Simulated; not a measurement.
# NiAgO2, r2SCAN +U: a self-consistent calculation at fixed positions

Program: an electronic-structure code (development build), plane waves with its own PAW datasets. The cell is strained, with displaced atoms. It was generated, and needn't be a real material.

## Input

Lengths are in Å, energies in eV and positions fractional. Keys for the starting density, mixing and convergence are left out.

```yaml
crystal:
  lattice:
    - [2.775301, 0.200718, 0.043712]
    - [-1.213823, 2.446618, -0.071255]
    - [-0.024811, -1.816824, 6.123675]
  atoms:
    - { symbol: Ni, position: [0.497833, 0.97453, 0.492181] }
    - { symbol: Ag, position: [0.961679, 0.995885, 0.012859] }
    - { symbol: O, position: [0.134962, 0.199644, 0.361096] }
    - { symbol: O, position: [0.86848, 0.781869, 0.650533] }
kpoints:
  mp_grid: { grid: [7, 7, 3], shift: [0.5, 0.5, 0.0] }
magnetization:
  spin_polarized: true
scf:
  occupations: { method: fermi_dirac }
hamiltonian:
  pseudopotentials: { kind: paw }
  xc: r2scan
  hubbard:
    projectors: all-electron-ortho-atomic
    sites: [{ species: Ni, l: d, u_eff: 6.32 }]
basis:
  ecutwfc: 500
```

## Result

- Free energy: -14581.2800 eV per cell, -3645.3200 eV per atom (its zero depends on the PAW datasets)
- Energy extrapolated to zero smearing: -14581.2713 eV per cell
- Valence electrons: 49
- k-points at the start of the run: 74
- Spin: collinear
- Total spin moment of the cell: about 1.0 μB

Electrons near each atom are the smooth valence density's integral over a sphere (radii in Å: Ni 1.38, Ag 1.40, O 0.95). The spheres may overlap, only waves up to 11 Å⁻¹ are summed, and the values aren't ionic charges. The spin moments are the program's own, from other spheres that don't overlap.

| Atom | Electrons | Spin moment, μB |
|---|---|---|
| Ni 1 | 19.44 | 1.10 |
| Ag 2 | 18.11 | -0.03 |
| O 3 | 5.88 | -0.06 |
| O 4 | 5.77 | -0.11 |

Eigenvalues of the Hubbard occupation matrices (spin up; spin down):

- Ni 1 3d: 0.68 0.98 0.99 0.99 1.00; 0.18 0.31 0.99 0.99 0.99

Long-wave Fourier components of the smooth valence density, as its integral over the cell times exp(-iG·r), in electrons:

| h k l | d, Å | Re | Im |
|---|---|---|---|
| 0 0 1 | 6.085 | -6.48 | -1.91 |
| 0 0 2 | 3.042 | 23.8 | -0.58 |
| 1 0 0 | 2.554 | 3.69 | 2.39 |
| 0 1 -1 | 2.517 | 3.38 | 0.27 |
| 1 0 -1 | 2.471 | 23.6 | 3.01 |
| 0 1 0 | 2.409 | 24.1 | 2.26 |
| 1 -1 0 | 2.256 | 4.43 | 3.32 |
| 1 0 1 | 2.253 | 14.0 | 2.60 |
| 0 1 -2 | 2.251 | 14.0 | 1.60 |
| 1 -1 1 | 2.244 | 19.6 | 0.30 |
| 1 0 -2 | 2.094 | -8.22 | 4.07 |
| 0 1 1 | 2.037 | -7.45 | -2.80 |
| 0 0 3 | 2.028 | 3.65 | -4.29 |
| 1 -1 -1 | 2.006 | 12.8 | 0.61 |

This state isn't known to be the ground state.
